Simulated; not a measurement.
# Li4Mn2Si2O8, a composed functional: a self-consistent calculation at fixed positions

Program: an electronic-structure code (development build), plane waves with its own PAW datasets. The cell is strained, with displaced atoms. It was generated, and needn't be a real material.

## Input

Lengths are in Å, energies in eV and positions fractional. Keys for the starting density, mixing and convergence are left out.

```yaml
crystal:
  lattice:
    - [6.296172, -0.007804, 0.026851]
    - [-0.006635, 5.445244, -0.236864]
    - [0.021131, -0.219248, 4.949737]
  atoms:
    - { symbol: Li, position: [0.75608, 0.830949, 0.994026] }
    - { symbol: Li, position: [0.746109, 0.171234, 0.501025] }
    - { symbol: Li, position: [0.24653, 0.824769, 0.985072] }
    - { symbol: Li, position: [0.253838, 0.170535, 0.47987] }
    - { symbol: Mn, position: [0.503974, 0.334631, 0.994818] }
    - { symbol: Mn, position: [0.99881, 0.668471, 0.495363] }
    - { symbol: Si, position: [0.99462, 0.319913, 0.981678] }
    - { symbol: Si, position: [0.501408, 0.671054, 0.481942] }
    - { symbol: O, position: [0.50484, 0.696748, 0.162961] }
    - { symbol: O, position: [0.002452, 0.306102, 0.65002] }
    - { symbol: O, position: [0.493108, 0.377504, 0.584731] }
    - { symbol: O, position: [0.001037, 0.609636, 0.08442] }
    - { symbol: O, position: [0.789201, 0.172723, 0.088509] }
    - { symbol: O, position: [0.71091, 0.822013, 0.595233] }
    - { symbol: O, position: [0.219814, 0.176425, 0.097345] }
    - { symbol: O, position: [0.289449, 0.814454, 0.604047] }
kpoints:
  mp_grid: { grid: [3, 4, 4], shift: [0.5, 0.0, 0.5] }
magnetization:
  spin_polarized: false
scf:
  occupations: { method: fermi_dirac, width: 0.0185 }
  lower_state_search: "off"
hamiltonian:
  pseudopotentials: { kind: paw }
  xc:
    exchange: { pbe: { weight: 1.0, kappa: 1.121, mu: 0.1313 } }
    correlation: { pbe: { weight: 1.0, beta: 0.0303 } }
basis:
  ecutwfc: 420
```

## Result

- Free energy: -14337.0508 eV per cell, -896.0657 eV per atom (its zero depends on the PAW datasets)
- Energy extrapolated to zero smearing: -14337.0399 eV per cell
- Valence electrons: 98
- k-points at the start of the run: 24
- Spin: not polarised

Electrons near each atom are the smooth valence density's integral over a sphere (radii in Å: Li 1.40, Mn 1.40, Si 1.40, O 0.95). The spheres may overlap, only waves up to 11 Å⁻¹ are summed, and the values aren't ionic charges.

| Atom | Electrons |
|---|---|
| Li 1 | 3.67 |
| Li 2 | 3.60 |
| Li 3 | 3.64 |
| Li 4 | 3.75 |
| Mn 5 | 14.44 |
| Mn 6 | 14.44 |
| Si 7 | 6.89 |
| Si 8 | 7.08 |
| O 9 | 5.84 |
| O 10 | 5.80 |
| O 11 | 5.75 |
| O 12 | 5.82 |
| O 13 | 5.82 |
| O 14 | 5.82 |
| O 15 | 5.75 |
| O 16 | 5.82 |

Long-wave Fourier components of the smooth valence density, as its integral over the cell times exp(-iG·r), in electrons:

| h k l | d, Å | Re | Im |
|---|---|---|---|
| 1 0 0 | 6.296 | -0.28 | 0.27 |
| 0 1 0 | 5.429 | -13.1 | -0.03 |
| 0 0 1 | 4.935 | -0.13 | 0.22 |
| 1 -1 0 | 4.116 | 0.02 | -10.2 |
| 1 1 0 | 4.108 | -0.22 | 10.8 |
| 1 0 1 | 3.900 | -12.9 | 0.82 |
| 1 0 -1 | 3.869 | -13.1 | 0.13 |
| 0 1 -1 | 3.822 | -1.27 | -19.5 |
| 0 1 1 | 3.502 | 1.63 | -18.4 |
| 1 -1 1 | 3.279 | 6.46 | -1.14 |
| 1 1 -1 | 3.256 | 8.19 | -1.07 |
| 2 0 0 | 3.148 | 17.5 | 0.17 |
| 1 1 1 | 3.067 | 7.19 | 0.75 |
| 1 -1 -1 | 3.055 | 6.63 | 0.29 |

This state isn't known to be the ground state.
